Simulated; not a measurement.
# CePd2, PBE: a self-consistent calculation at fixed positions

Program: an electronic-structure code (development build), plane waves with its own PAW datasets. The cell is a known structure type with other elements put in, then strained and with its atoms displaced. It was generated, and needn't be a real material.

## Input

Lengths are in Å, energies in eV and positions fractional. Keys for the starting density, mixing and convergence are left out.

```yaml
crystal:
  lattice:
    - [0.042618, 4.333117, -0.028922]
    - [4.205368, 0.042618, -0.040615]
    - [2.17286, 2.222666, -5.180558]
  atoms:
    - { symbol: Ce, position: [0.991965, 0.988059, 0.984707] }
    - { symbol: Pd, position: [0.75507, 0.230756, 0.512949] }
    - { symbol: Pd, position: [0.27189, 0.765969, 0.533867] }
kpoints:
  mp_grid: { grid: [5, 5, 4], shift: [0.5, 0.0, 0.0] }
magnetization:
  spin_polarized: false
scf:
  occupations: { method: fermi_dirac }
  lower_state_search: "off"
hamiltonian:
  pseudopotentials: { kind: paw }
  xc: pbe
basis:
  ecutwfc: 420
```

## Result

- Free energy: -20521.3165 eV per cell, -6840.4388 eV per atom (its zero depends on the PAW datasets)
- Energy extrapolated to zero smearing: -20521.1304 eV per cell
- Valence electrons: 48
- k-points at the start of the run: 51
- Spin: not polarised

Electrons near each atom are the smooth valence density's integral over a sphere (radii in Å: Ce 1.40, Pd 1.40). The spheres may overlap, only waves up to 11 Å⁻¹ are summed, and the values aren't ionic charges.

| Atom | Electrons |
|---|---|
| Ce 1 | 9.17 |
| Pd 2 | 17.03 |
| Pd 3 | 17.04 |

Long-wave Fourier components of the smooth valence density, as its integral over the cell times exp(-iG·r), in electrons:

| h k l | d, Å | Re | Im |
|---|---|---|---|
| 0 0 1 | 5.145 | -22.4 | 5.36 |
| 1 0 1 | 4.012 | 9.81 | 0.20 |
| 1 0 0 | 3.974 | 5.12 | 0.44 |
| 0 1 1 | 3.918 | 1.54 | 1.78 |
| 0 1 0 | 3.866 | 9.37 | 0.49 |
| 1 1 1 | 3.047 | -17.7 | 6.11 |
| 1 -1 0 | 2.988 | -18.4 | 2.07 |
| 1 0 2 | 2.707 | 0.06 | 2.37 |
| 0 1 2 | 2.683 | 8.45 | -0.45 |
| 1 0 -1 | 2.672 | 3.41 | -0.20 |
| 1 1 2 | 2.649 | 22.1 | -6.05 |
| 0 1 -1 | 2.633 | 2.69 | -0.24 |
| 1 1 0 | 2.596 | 23.6 | -0.99 |
| 1 -1 -1 | 2.589 | 23.7 | 0.68 |

This state isn't known to be the ground state.
